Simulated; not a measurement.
# K2NaF6Ta, a composed functional: a self-consistent calculation at fixed positions

Program: an electronic-structure code (development build), plane waves with its own PAW datasets. The cell is a known structure type with other elements put in, at an estimated volume. It was generated, and needn't be a real material.

## Input

Lengths are in Å, energies in eV and positions fractional. Keys for the starting density, mixing and convergence are left out.

```yaml
crystal:
  lattice:
    - [0.0, 4.238437, 4.238437]
    - [4.238437, 0.0, 4.238437]
    - [4.238437, 4.238437, 0.0]
  atoms:
    - { symbol: K, position: [0.25, 0.25, 0.25] }
    - { symbol: K, position: [0.75, 0.75, 0.75] }
    - { symbol: Na, position: [0.5, 0.5, 0.5] }
    - { symbol: F, position: [0.76, 0.24, 0.24] }
    - { symbol: F, position: [0.24, 0.76, 0.24] }
    - { symbol: F, position: [0.24, 0.76, 0.76] }
    - { symbol: F, position: [0.76, 0.24, 0.76] }
    - { symbol: F, position: [0.24, 0.24, 0.76] }
    - { symbol: F, position: [0.76, 0.76, 0.24] }
    - { symbol: Ta, position: [0.0, 0.0, 0.0] }
kpoints:
  mp_grid: { grid: [4, 4, 4], shift: [0.0, 0.0, 0.0] }
magnetization:
  spin_polarized: false
scf:
  occupations: { method: fermi_dirac }
  lower_state_search: "off"
hamiltonian:
  pseudopotentials: { kind: paw }
  xc: { exchange: r2scan, correlation: pbe }
basis:
  ecutwfc: 500
```

## Result

- Free energy: -19385.5419 eV per cell, -1938.5542 eV per atom (its zero depends on the PAW datasets)
- Energy extrapolated to zero smearing: -19385.3563 eV per cell
- Valence electrons: 82
- k-points at the start of the run: 8
- Spin: not polarised

Electrons near each atom are the smooth valence density's integral over a sphere (radii in Å: K 1.40, Na 1.40, F 0.96, Ta 1.40). The spheres may overlap, only waves up to 11 Å⁻¹ are summed, and the values aren't ionic charges.

| Atom | Electrons |
|---|---|
| K 1 | 7.80 |
| K 2 | 7.80 |
| Na 3 | 8.58 |
| F 4 | 6.79 |
| F 5 | 6.79 |
| F 6 | 6.79 |
| F 7 | 6.79 |
| F 8 | 6.79 |
| F 9 | 6.79 |
| Ta 10 | 11.67 |

Long-wave Fourier components of the smooth valence density, as its integral over the cell times exp(-iG·r), in electrons:

| h k l | d, Å | Re | Im |
|---|---|---|---|
| 0 0 1 | 4.894 | 4.28 | 0.00 |
| 0 1 0 | 4.894 | 4.28 | 0.00 |
| 1 0 0 | 4.894 | 4.28 | 0.00 |
| 1 1 1 | 4.894 | 4.28 | 0.00 |
| 0 1 1 | 4.238 | 16.2 | 0.00 |
| 1 0 1 | 4.238 | 16.2 | 0.00 |
| 1 1 0 | 4.238 | 16.2 | 0.00 |
| 0 1 -1 | 2.997 | 12.4 | 0.00 |
| 1 0 -1 | 2.997 | 12.4 | 0.00 |
| 1 1 2 | 2.997 | 12.4 | 0.00 |
| 1 2 1 | 2.997 | 12.4 | 0.00 |
| 1 -1 0 | 2.997 | 12.4 | 0.00 |
| 2 1 1 | 2.997 | 12.4 | 0.00 |
| 0 1 2 | 2.556 | -1.42 | 0.00 |

This state isn't known to be the ground state.
